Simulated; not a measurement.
# Sc3SnB, PBE: a self-consistent calculation at fixed positions

Program: an electronic-structure code (development build), plane waves with its own PAW datasets. The cell is strained, with displaced atoms. It was generated, and needn't be a real material.

## Input

Lengths are in Å, energies in eV and positions fractional. Keys for the starting density, mixing and convergence are left out.

```yaml
crystal:
  lattice:
    - [4.609524, -0.044812, 0.043393]
    - [-0.044812, 4.629059, 0.078257]
    - [0.043393, 0.078257, 4.757414]
  atoms:
    - { symbol: Sc, position: [0.975617, 0.525992, 0.563698] }
    - { symbol: Sc, position: [0.462942, 0.963573, 0.478354] }
    - { symbol: Sc, position: [0.519758, 0.527104, 0.053678] }
    - { symbol: Sn, position: [0.009332, 0.994356, 0.017837] }
    - { symbol: B, position: [0.520083, 0.554151, 0.507157] }
kpoints:
  mp_grid: { grid: [4, 4, 4], shift: [0.5, 0.5, 0.5] }
magnetization:
  spin_polarized: false
scf:
  occupations: { method: fermi_dirac }
  lower_state_search: "off"
hamiltonian:
  pseudopotentials: { kind: paw }
  xc: pbe
basis:
  ecutwfc: 420
```

## Result

- Free energy: -12589.0906 eV per cell, -2517.8181 eV per atom (its zero depends on the PAW datasets)
- Energy extrapolated to zero smearing: -12589.0760 eV per cell
- Valence electrons: 50
- k-points at the start of the run: 32
- Spin: not polarised

Electrons near each atom are the smooth valence density's integral over a sphere (radii in Å: Sc 1.40, Sn 1.40, B 1.15). The spheres may overlap, only waves up to 11 Å⁻¹ are summed, and the values aren't ionic charges.

| Atom | Electrons |
|---|---|
| Sc 1 | 9.66 |
| Sc 2 | 9.86 |
| Sc 3 | 9.64 |
| Sn 4 | 12.32 |
| B 5 | 3.15 |

Long-wave Fourier components of the smooth valence density, as its integral over the cell times exp(-iG·r), in electrons:

| h k l | d, Å | Re | Im |
|---|---|---|---|
| 0 0 1 | 4.755 | 0.28 | -1.81 |
| 0 1 0 | 4.627 | 0.27 | 5.96 |
| 1 0 0 | 4.608 | 0.27 | 0.06 |
| 0 1 1 | 3.373 | 4.05 | -4.22 |
| 1 0 1 | 3.341 | 4.26 | 5.40 |
| 1 -1 0 | 3.298 | 4.09 | -2.25 |
| 1 0 -1 | 3.278 | 5.02 | -4.06 |
| 0 1 -1 | 3.261 | 3.58 | 0.54 |
| 1 1 0 | 3.233 | 4.00 | -5.93 |
| 1 -1 -1 | 2.723 | 21.7 | 5.02 |
| 1 1 1 | 2.720 | 21.0 | -2.81 |
| 1 -1 1 | 2.697 | 22.9 | -3.07 |
| 1 1 -1 | 2.629 | 22.2 | 5.37 |
| 0 0 2 | 2.377 | 19.5 | -6.77 |

This state isn't known to be the ground state.
